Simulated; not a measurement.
# Rb2Ti2P2S10, r2SCAN: a self-consistent calculation at fixed positions

Program: an electronic-structure code (development build), plane waves with its own PAW datasets. The cell is a known structure type with other elements put in, then strained and with its atoms displaced. It was generated, and needn't be a real material.

## Input

Lengths are in Å, energies in eV and positions fractional. Keys for the starting density, mixing and convergence are left out.

```yaml
crystal:
  lattice:
    - [6.351272, -0.002885, -6.1e-05]
    - [-0.244553, 7.173946, -0.003133]
    - [-1.219151, -2.615564, 8.736712]
  atoms:
    - { symbol: Rb, position: [0.234129, 0.321836, 0.558552] }
    - { symbol: Rb, position: [0.71035, 0.667845, 0.451225] }
    - { symbol: Ti, position: [0.482656, 0.275326, 0.01817] }
    - { symbol: Ti, position: [0.509547, 0.729617, 0.001056] }
    - { symbol: P, position: [0.693928, 0.103613, 0.26762] }
    - { symbol: P, position: [0.281603, 0.893512, 0.725922] }
    - { symbol: S, position: [0.3985, 0.061453, 0.18964] }
    - { symbol: S, position: [0.634178, 0.97091, 0.843049] }
    - { symbol: S, position: [0.345903, 0.531344, 0.115884] }
    - { symbol: S, position: [0.636191, 0.441928, 0.855516] }
    - { symbol: S, position: [0.822358, 0.327567, 0.180973] }
    - { symbol: S, position: [0.157425, 0.69618, 0.821058] }
    - { symbol: S, position: [0.15125, 0.178157, 0.832231] }
    - { symbol: S, position: [0.815545, 0.834266, 0.161386] }
    - { symbol: S, position: [0.72753, 0.180571, 0.506] }
    - { symbol: S, position: [0.240294, 0.84652, 0.487501] }
kpoints:
  mp_grid: { grid: [3, 3, 2], shift: [0.0, 0.0, 0.0] }
magnetization:
  spin_polarized: false
scf:
  occupations: { method: cold, width: 0.038 }
  lower_state_search: "off"
hamiltonian:
  pseudopotentials: { kind: paw }
  xc: r2scan
basis:
  ecutwfc: 500
```

## Result

- Free energy: -22156.3246 eV per cell, -1384.7703 eV per atom (its zero depends on the PAW datasets)
- Energy extrapolated to zero smearing: -22156.3246 eV per cell
- Valence electrons: 112
- k-points at the start of the run: 10
- Spin: not polarised

Electrons near each atom are the smooth valence density's integral over a sphere (radii in Å: Rb 1.40, Ti 1.40, P 1.39, S 1.32). The spheres may overlap, only waves up to 11 Å⁻¹ are summed, and the values aren't ionic charges.

| Atom | Electrons |
|---|---|
| Rb 1 | 7.49 |
| Rb 2 | 7.47 |
| Ti 3 | 11.21 |
| Ti 4 | 11.04 |
| P 5 | 5.57 |
| P 6 | 4.99 |
| S 7 | 5.68 |
| S 8 | 5.24 |
| S 9 | 5.55 |
| S 10 | 5.30 |
| S 11 | 5.40 |
| S 12 | 5.44 |
| S 13 | 5.31 |
| S 14 | 5.48 |
| S 15 | 5.36 |
| S 16 | 5.33 |

Long-wave Fourier components of the smooth valence density, as its integral over the cell times exp(-iG·r), in electrons:

| h k l | d, Å | Re | Im |
|---|---|---|---|
| 0 0 1 | 8.736 | 17.6 | -0.79 |
| 0 1 0 | 6.871 | 2.13 | -2.38 |
| 0 1 -1 | 6.361 | -1.81 | 0.46 |
| 1 0 0 | 6.277 | -27.7 | 0.40 |
| 1 0 -1 | 5.498 | -34.8 | -3.48 |
| 1 -1 0 | 4.819 | 1.88 | 0.00 |
| 0 1 1 | 4.775 | -5.14 | -0.04 |
| 1 0 1 | 4.774 | -7.03 | 4.02 |
| 1 1 -1 | 4.556 | -0.26 | 2.13 |
| 1 1 0 | 4.470 | 0.33 | 0.33 |
| 1 -1 1 | 4.385 | 3.27 | 2.12 |
| 0 0 2 | 4.368 | 15.8 | -1.78 |
| 0 1 -2 | 4.285 | -3.19 | -0.26 |
| 1 -1 -1 | 4.071 | 2.12 | 0.69 |

This state isn't known to be the ground state.
